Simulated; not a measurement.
# O6Te2, HSE06: a self-consistent calculation at fixed positions

Program: an electronic-structure code (development build), plane waves with its own PAW datasets. The cell matches entry 1535876 of the Crystallography Open Database, at 1.047 times its volume per atom.

## Input

Lengths are in Å, energies in eV and positions fractional. Keys for the starting density, mixing and convergence are left out.

```yaml
crystal:
  lattice:
    - [2.350186, -4.382167, 0.0]
    - [0.0, 2.821294, -4.094764]
    - [5.260595, 0.0, 0.0]
  atoms:
    - { symbol: O, position: [0.1, 0.75, 0.75] }
    - { symbol: O, position: [0.5, 0.35, 0.75] }
    - { symbol: O, position: [0.9, 0.15, 0.75] }
    - { symbol: O, position: [0.9, 0.25, 0.25] }
    - { symbol: O, position: [0.5, 0.65, 0.25] }
    - { symbol: O, position: [0.1, 0.85, 0.25] }
    - { symbol: Te, position: [0.0, 0.0, 0.0] }
    - { symbol: Te, position: [0.0, 0.5, 0.5] }
kpoints:
  mp_grid: { grid: [3, 3, 2], shift: [0, 0, 0] }
magnetization:
  spin_polarized: false
scf:
  occupations: { method: fermi_dirac }
hamiltonian:
  pseudopotentials: { kind: paw }
  xc: hse06
basis:
  ecutwfc: 420
```

## Result

The hybrid ran on the mesh above. Its free energy and density were then corrected to a 5×5×4 mesh, by adding the change that a PBE run showed between the two meshes.

- Free energy: -17362.6831 eV per cell, -2170.3354 eV per atom (its zero depends on the PAW datasets)
- Valence electrons: 68
- k-points at the start of the run: 8
- Spin: not polarised

Electrons near each atom are the smooth valence density's integral over a sphere (radii in Å: O 0.95, Te 1.40). The spheres may overlap, only waves up to 11 Å⁻¹ are summed, and the values aren't ionic charges.

| Atom | Electrons |
|---|---|
| O 1 | 5.92 |
| O 2 | 5.92 |
| O 3 | 5.92 |
| O 4 | 5.92 |
| O 5 | 5.92 |
| O 6 | 5.92 |
| Te 7 | 15.60 |
| Te 8 | 15.60 |

Long-wave Fourier components of the smooth valence density, as its integral over the cell times exp(-iG·r), in electrons:

| h k l | d, Å | Re | Im |
|---|---|---|---|
| 1 0 0 | 3.609 | 26.7 | 0.00 |
| 1 -1 1 | 3.609 | 26.7 | 0.00 |
| 0 1 1 | 3.609 | 26.7 | 0.00 |
| 1 -1 -1 | 2.622 | 11.0 | 0.00 |
| 0 1 -1 | 2.622 | 11.0 | 0.00 |
| 1 0 2 | 2.622 | 11.0 | 0.00 |
| 1 -2 0 | 2.486 | 5.16 | 0.00 |
| 2 -1 1 | 2.486 | 5.16 | 0.00 |
| 1 1 1 | 2.486 | 5.16 | 0.00 |
| 0 0 2 | 2.204 | -7.20 | 0.00 |
| 1 -2 1 | 2.166 | -14.5 | 0.00 |
| 1 -2 -1 | 2.166 | 14.5 | 0.00 |
| 2 -1 0 | 2.166 | -14.5 | 0.00 |
| 1 1 0 | 2.166 | 14.5 | 0.00 |

This state isn't known to be the ground state.
